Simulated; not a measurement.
# K4O5Rb2Fe2, a composed functional: a self-consistent calculation at fixed positions

Program: an electronic-structure code (development build), plane waves with its own PAW datasets. The cell is a known structure type with other elements put in, at an estimated volume. It was generated, and needn't be a real material.

## Input

Lengths are in Å, energies in eV and positions fractional. Keys for the starting density, mixing and convergence are left out.

```yaml
crystal:
  lattice:
    - [3.505111, 5.641177, 0.0]
    - [3.505111, -5.641177, 0.0]
    - [0.212962, 0.0, -6.930645]
  atoms:
    - { symbol: K, position: [0.7781, 0.2219, 0.0] }
    - { symbol: K, position: [0.2219, 0.7781, 0.0] }
    - { symbol: O, position: [0.5715, 0.8597, 0.7742] }
    - { symbol: O, position: [0.1403, 0.4285, 0.2258] }
    - { symbol: O, position: [0.4285, 0.1403, 0.2258] }
    - { symbol: O, position: [0.8597, 0.5715, 0.7742] }
    - { symbol: Rb, position: [0.3285, 0.3285, 0.8064] }
    - { symbol: Rb, position: [0.6715, 0.6715, 0.1936] }
    - { symbol: Fe, position: [0.1931, 0.1931, 0.3183] }
    - { symbol: Fe, position: [0.8069, 0.8069, 0.6817] }
    - { symbol: O, position: [0.0, 0.0, 0.5] }
    - { symbol: K, position: [0.2455, 0.7545, 0.5] }
    - { symbol: K, position: [0.7545, 0.2455, 0.5] }
kpoints:
  mp_grid: { grid: [3, 3, 3], shift: [0.5, 0.5, 0.0] }
magnetization:
  spin_polarized: false
scf:
  occupations: { method: fermi_dirac }
  lower_state_search: "off"
hamiltonian:
  pseudopotentials: { kind: paw }
  xc: { exchange: { slater: 0.39, pbe: 0.61 }, correlation: pbesol }
basis:
  ecutwfc: 420
```

## Result

- Free energy: -24214.6993 eV per cell, -1862.6692 eV per atom (its zero depends on the PAW datasets)
- Energy extrapolated to zero smearing: -24214.4045 eV per cell
- Valence electrons: 116
- k-points at the start of the run: 10
- Spin: not polarised

Electrons near each atom are the smooth valence density's integral over a sphere (radii in Å: K 1.40, O 0.95, Rb 1.40, Fe 1.40). The spheres may overlap, only waves up to 11 Å⁻¹ are summed, and the values aren't ionic charges.

| Atom | Electrons |
|---|---|
| K 1 | 7.90 |
| K 2 | 7.90 |
| O 3 | 5.54 |
| O 4 | 5.54 |
| O 5 | 5.54 |
| O 6 | 5.54 |
| Rb 7 | 7.45 |
| Rb 8 | 7.45 |
| Fe 9 | 16.40 |
| Fe 10 | 16.40 |
| O 11 | 5.62 |
| K 12 | 7.87 |
| K 13 | 7.87 |

Long-wave Fourier components of the smooth valence density, as its integral over the cell times exp(-iG·r), in electrons:

| h k l | d, Å | Re | Im |
|---|---|---|---|
| 0 0 1 | 6.931 | -9.39 | 0.00 |
| 0 1 0 | 5.952 | 9.12 | 0.00 |
| 1 0 0 | 5.952 | 9.12 | 0.00 |
| 1 -1 0 | 5.641 | 14.3 | 0.00 |
| 0 1 1 | 4.575 | -35.8 | 0.00 |
| 1 0 1 | 4.575 | -35.8 | 0.00 |
| 0 1 -1 | 4.458 | 16.4 | 0.00 |
| 1 0 -1 | 4.458 | 16.4 | 0.00 |
| 1 -1 1 | 4.375 | -12.4 | 0.00 |
| 1 -1 -1 | 4.375 | -12.4 | 0.00 |
| 1 1 0 | 3.503 | -14.1 | 0.00 |
| 0 0 2 | 3.465 | -14.5 | 0.00 |
| 1 -2 0 | 3.314 | 6.03 | 0.00 |
| 2 -1 0 | 3.314 | 6.03 | 0.00 |

This state isn't known to be the ground state.
